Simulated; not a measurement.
# Cr2O4, PBE +U: a self-consistent calculation at fixed positions

Program: an electronic-structure code (development build), plane waves with its own PAW datasets. The cell is a known structure type with other elements put in, at an estimated volume. It was generated, and needn't be a real material.

## Input

Lengths are in Å, energies in eV and positions fractional. Keys for the starting density, mixing and convergence are left out.

```yaml
crystal:
  lattice:
    - [4.46151346, 0.0, 0.0]
    - [0.0, 4.46151346, 0.0]
    - [0.0, 0.0, 2.93278335]
  atoms:
    - { symbol: Cr, position: [0.0, 0.0, 0.0], spin: 2.0 }
    - { symbol: Cr, position: [0.5, 0.5, 0.5], spin: 2.0 }
    - { symbol: O, position: [0.304, 0.304, 0.0] }
    - { symbol: O, position: [0.696, 0.696, 0.0] }
    - { symbol: O, position: [0.804, 0.196, 0.5] }
    - { symbol: O, position: [0.196, 0.804, 0.5] }
kpoints:
  mp_grid: { grid: [4, 4, 6], shift: [0.5, 0.5, 0.0] }
magnetization:
  spin_polarized: true
scf:
  occupations: { method: fermi_dirac, width: 0.0166 }
hamiltonian:
  pseudopotentials: { kind: paw }
  xc: pbe
  hubbard:
    projectors: all-electron-ortho-atomic
    sites: [{ species: Cr, l: d, u_eff: 2.75 }]
basis:
  ecutwfc: 420
```

## Result

- Free energy: -9022.2303 eV per cell, -1503.7050 eV per atom (its zero depends on the PAW datasets)
- Energy extrapolated to zero smearing: -9022.2297 eV per cell
- Valence electrons: 52
- k-points at the start of the run: 12
- Spin: collinear
- Total spin moment of the cell: about 4.0 μB

Electrons near each atom are the smooth valence density's integral over a sphere (radii in Å: Cr 1.40, O 0.95). The spheres may overlap, only waves up to 11 Å⁻¹ are summed, and the values aren't ionic charges. The spin moments are the program's own, from other spheres that don't overlap.

| Atom | Electrons | Spin moment, μB |
|---|---|---|
| Cr 1 | 14.54 | 1.98 |
| Cr 2 | 14.54 | 1.98 |
| O 3 | 5.73 | -0.20 |
| O 4 | 5.73 | -0.20 |
| O 5 | 5.73 | -0.20 |
| O 6 | 5.73 | -0.20 |

Long-wave Fourier components of the smooth valence density, as its integral over the cell times exp(-iG·r), in electrons:

| h k l | d, Å | Re | Im |
|---|---|---|---|
| 1 1 0 | 3.155 | 21.0 | 0.00 |
| 1 -1 0 | 3.155 | 21.0 | 0.00 |
| 0 1 1 | 2.451 | 10.8 | 0.00 |
| 0 1 -1 | 2.451 | 10.8 | 0.00 |
| 1 0 1 | 2.451 | 10.8 | 0.00 |
| 1 0 -1 | 2.451 | 10.8 | 0.00 |
| 0 2 0 | 2.231 | 3.96 | 0.00 |
| 2 0 0 | 2.231 | 3.96 | 0.00 |
| 1 1 1 | 2.148 | -11.8 | 0.00 |
| 1 1 -1 | 2.148 | -11.8 | 0.00 |
| 1 -1 1 | 2.148 | 11.8 | 0.00 |
| 1 -1 -1 | 2.148 | 11.8 | 0.00 |
| 1 2 0 | 1.995 | 7.17 | 0.00 |
| 1 -2 0 | 1.995 | -7.17 | 0.00 |

This state isn't known to be the ground state.
